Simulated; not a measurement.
# Ir2O6Sr2, PBE +U: a self-consistent calculation at fixed positions

Program: an electronic-structure code (development build), plane waves with its own PAW datasets. The cell is a known structure type with other elements put in, at an estimated volume. It was generated, and needn't be a real material.

## Input

Lengths are in Å, energies in eV and positions fractional. Keys for the starting density, mixing and convergence are left out.

```yaml
crystal:
  lattice:
    - [4.05836463, 0.0, 0.0]
    - [0.0, 4.05836463, 0.0]
    - [0.0, 0.0, 8.11672925]
  symmetry: { detect: false, time_reversal: true }
  atoms:
    - { symbol: Ir, position: [0.0, 0.0, 0.0], spin: 5.0 }
    - { symbol: Ir, position: [0.0, 0.0, 0.5], spin: -5.0 }
    - { symbol: O, position: [0.5, 0.0, 0.0] }
    - { symbol: O, position: [0.5, 0.0, 0.5] }
    - { symbol: O, position: [0.0, 0.5, 0.0] }
    - { symbol: O, position: [0.0, 0.5, 0.5] }
    - { symbol: O, position: [0.0, 0.0, 0.25] }
    - { symbol: O, position: [0.0, 0.0, 0.75] }
    - { symbol: Sr, position: [0.5, 0.5, 0.25] }
    - { symbol: Sr, position: [0.5, 0.5, 0.75] }
kpoints:
  mp_grid: { grid: [5, 5, 3], shift: [0.0, 0.0, 0.5] }
magnetization:
  spin_polarized: true
scf:
  occupations: { method: fermi_dirac, width: 0.0697 }
  lower_state_search: "off"
hamiltonian:
  pseudopotentials: { kind: paw }
  xc: pbe
  hubbard:
    projectors: all-electron-ortho-atomic
    sites: [{ l: d, u_eff: 2.36, site: 0 }, { l: d, u_eff: 2.36, site: 1 }]
basis:
  ecutwfc: 420
```

## Result

- Free energy: -34359.8946 eV per cell, -3435.9895 eV per atom (its zero depends on the PAW datasets)
- Energy extrapolated to zero smearing: -34359.8268 eV per cell
- Valence electrons: 90
- k-points at the start of the run: 38
- Spin: collinear
- Total spin moment of the cell: about -2.0 μB

Electrons near each atom are the smooth valence density's integral over a sphere (radii in Å: Ir 1.40, O 0.95, Sr 1.40). The spheres may overlap, only waves up to 11 Å⁻¹ are summed, and the values aren't ionic charges. The spin moments are the program's own, from other spheres that don't overlap.

| Atom | Electrons | Spin moment, μB |
|---|---|---|
| Ir 1 | 16.24 | -0.45 |
| Ir 2 | 16.24 | -0.45 |
| O 3 | 5.69 | -0.12 |
| O 4 | 5.69 | -0.12 |
| O 5 | 5.69 | -0.12 |
| O 6 | 5.69 | -0.12 |
| O 7 | 5.68 | -0.12 |
| O 8 | 5.68 | -0.12 |
| Sr 9 | 7.98 | -0.01 |
| Sr 10 | 7.98 | -0.01 |

Long-wave Fourier components of the smooth valence density, as the integral over the cell of the density times exp(-iG·r), in electrons:

| h k l | d, Å | Re | Im |
|---|---|---|---|
| 0 1 0 | 4.058 | 22.4 | 0.00 |
| 1 0 0 | 4.058 | 22.4 | 0.00 |
| 0 0 2 | 4.058 | 22.4 | 0.00 |
| 1 1 0 | 2.870 | 18.7 | 0.00 |
| 1 -1 0 | 2.870 | 18.7 | 0.00 |
| 0 1 2 | 2.870 | 18.7 | 0.00 |
| 0 1 -2 | 2.870 | 18.7 | 0.00 |
| 1 0 2 | 2.870 | 18.7 | 0.00 |
| 1 0 -2 | 2.870 | 18.7 | 0.00 |
| 1 1 2 | 2.343 | -13.6 | 0.00 |
| 1 1 -2 | 2.343 | -13.6 | 0.00 |
| 1 -1 2 | 2.343 | -13.6 | 0.00 |
| 1 -1 -2 | 2.343 | -13.6 | 0.00 |
| 0 2 0 | 2.029 | 34.7 | 0.00 |

This state isn't known to be the ground state.
